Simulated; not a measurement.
# Sm2B4, r2SCAN: a self-consistent calculation at fixed positions

Program: an electronic-structure code (development build), plane waves with its own PAW datasets. The cell is a known structure type with other elements put in, at an estimated volume. It was generated, and needn't be a real material.

## Input

Lengths are in Å, energies in eV and positions fractional. Keys for the starting density, mixing and convergence are left out.

```yaml
crystal:
  lattice:
    - [1.71059525, 2.96283845, 0.0]
    - [-1.71059525, 2.96283845, 0.0]
    - [0.0, 0.0, 7.64609133]
  atoms:
    - { symbol: Sm, position: [0.0, 0.0, 0.0] }
    - { symbol: Sm, position: [0.0, 0.0, 0.5] }
    - { symbol: B, position: [0.3333, 0.3334, 0.25] }
    - { symbol: B, position: [0.3333, 0.3334, 0.75] }
    - { symbol: B, position: [0.6666, 0.6667, 0.25] }
    - { symbol: B, position: [0.6666, 0.6667, 0.75] }
kpoints:
  mp_grid: { grid: [6, 6, 3], shift: [0.0, 0.0, 0.0] }
magnetization:
  spin_polarized: true
scf:
  occupations: { method: gaussian, width: 0.1216 }
hamiltonian:
  pseudopotentials: { kind: paw }
  xc: r2scan
basis:
  ecutwfc: 500
```

## Result

- Free energy: -17143.9312 eV per cell, -2857.3219 eV per atom (its zero depends on the PAW datasets)
- Energy extrapolated to zero smearing: -17143.9254 eV per cell
- Valence electrons: 44
- k-points at the start of the run: 56 (the crystal's symmetry wasn't imposed)
- Spin: collinear
- Total spin moment of the cell: about 0.0 μB

Electrons near each atom are the smooth valence density's integral over a sphere (radii in Å: Sm 1.40, B 1.15). The spheres may overlap, only waves up to 11 Å⁻¹ are summed, and the values aren't ionic charges. The spin moments are the program's own, from other spheres that don't overlap.

| Atom | Electrons | Spin moment, μB |
|---|---|---|
| Sm 1 | 13.89 | -5.26 |
| Sm 2 | 13.89 | 5.26 |
| B 3 | 2.84 | 0.00 |
| B 4 | 2.84 | 0.00 |
| B 5 | 2.84 | 0.00 |
| B 6 | 2.84 | 0.00 |

Long-wave Fourier components of the smooth valence density, as its integral over the cell times exp(-iG·r), in electrons:

| h k l | d, Å | Re | Im |
|---|---|---|---|
| 0 0 2 | 3.823 | 13.7 | 0.00 |
| 1 1 0 | 2.963 | 14.3 | 0.00 |
| 0 1 0 | 2.963 | 14.3 | 0.00 |
| 1 0 0 | 2.963 | 14.3 | 0.00 |
| 1 1 2 | 2.342 | 14.7 | 0.00 |
| 1 1 -2 | 2.342 | 14.7 | 0.00 |
| 0 1 2 | 2.342 | 14.7 | 0.00 |
| 0 1 -2 | 2.342 | 14.7 | 0.00 |
| 1 0 2 | 2.342 | 14.7 | 0.00 |
| 1 0 -2 | 2.342 | 14.7 | 0.00 |
| 0 0 4 | 1.911 | 10.5 | 0.00 |
| 1 2 0 | 1.711 | 7.84 | 0.00 |
| 2 1 0 | 1.711 | 7.84 | 0.00 |
| 1 -1 0 | 1.711 | 7.84 | 0.00 |

This state isn't known to be the ground state. An open f shell has many self-consistent states, and a run often ends in a higher one.
